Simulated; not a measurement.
# LuAu, r2SCAN: a self-consistent calculation at fixed positions

Program: an electronic-structure code (development build), plane waves with its own PAW datasets. The cell is a known structure type with other elements put in, at an estimated volume. It was generated, and needn't be a real material.

## Input

Lengths are in Å, energies in eV and positions fractional. Keys for the starting density, mixing and convergence are left out.

```yaml
crystal:
  lattice:
    - [3.457515, 0.0, 0.0]
    - [0.0, 3.457515, 0.0]
    - [0.0, 0.0, 3.457515]
  atoms:
    - { symbol: Lu, position: [0.5, 0.5, 0.5] }
    - { symbol: Au, position: [0.0, 0.0, 0.0] }
kpoints:
  mp_grid: { grid: [5, 5, 5], shift: [0.5, 0.5, 0.5] }
magnetization:
  spin_polarized: false
scf:
  occupations: { method: fermi_dirac, width: 0.0137 }
  lower_state_search: "off"
hamiltonian:
  pseudopotentials: { kind: paw }
  xc: r2scan
basis:
  ecutwfc: 500
```

## Result

- Free energy: -27908.9355 eV per cell, -13954.4677 eV per atom (its zero depends on the PAW datasets)
- Energy extrapolated to zero smearing: -27908.9334 eV per cell
- Valence electrons: 44
- k-points at the start of the run: 10
- Spin: not polarised

Electrons near each atom are the smooth valence density's integral over a sphere (radii in Å: Lu 1.40, Au 1.40). The spheres may overlap, only waves up to 11 Å⁻¹ are summed, and the values aren't ionic charges.

| Atom | Electrons |
|---|---|
| Lu 1 | 22.88 |
| Au 2 | 18.00 |

Long-wave Fourier components of the smooth valence density, as its integral over the cell times exp(-iG·r), in electrons:

| h k l | d, Å | Re | Im |
|---|---|---|---|
| 0 0 1 | 3.458 | -5.35 | 0.00 |
| 0 1 0 | 3.458 | -5.35 | 0.00 |
| 1 0 0 | 3.458 | -5.35 | 0.00 |
| 0 1 1 | 2.445 | 24.4 | 0.00 |
| 0 1 -1 | 2.445 | 24.4 | 0.00 |
| 1 0 1 | 2.445 | 24.4 | 0.00 |
| 1 0 -1 | 2.445 | 24.4 | 0.00 |
| 1 1 0 | 2.445 | 24.4 | 0.00 |
| 1 -1 0 | 2.445 | 24.4 | 0.00 |
| 1 1 1 | 1.996 | -5.69 | 0.00 |
| 1 1 -1 | 1.996 | -5.69 | 0.00 |
| 1 -1 1 | 1.996 | -5.69 | 0.00 |
| 1 -1 -1 | 1.996 | -5.69 | 0.00 |
| 0 0 2 | 1.729 | 15.9 | 0.00 |

This state isn't known to be the ground state.
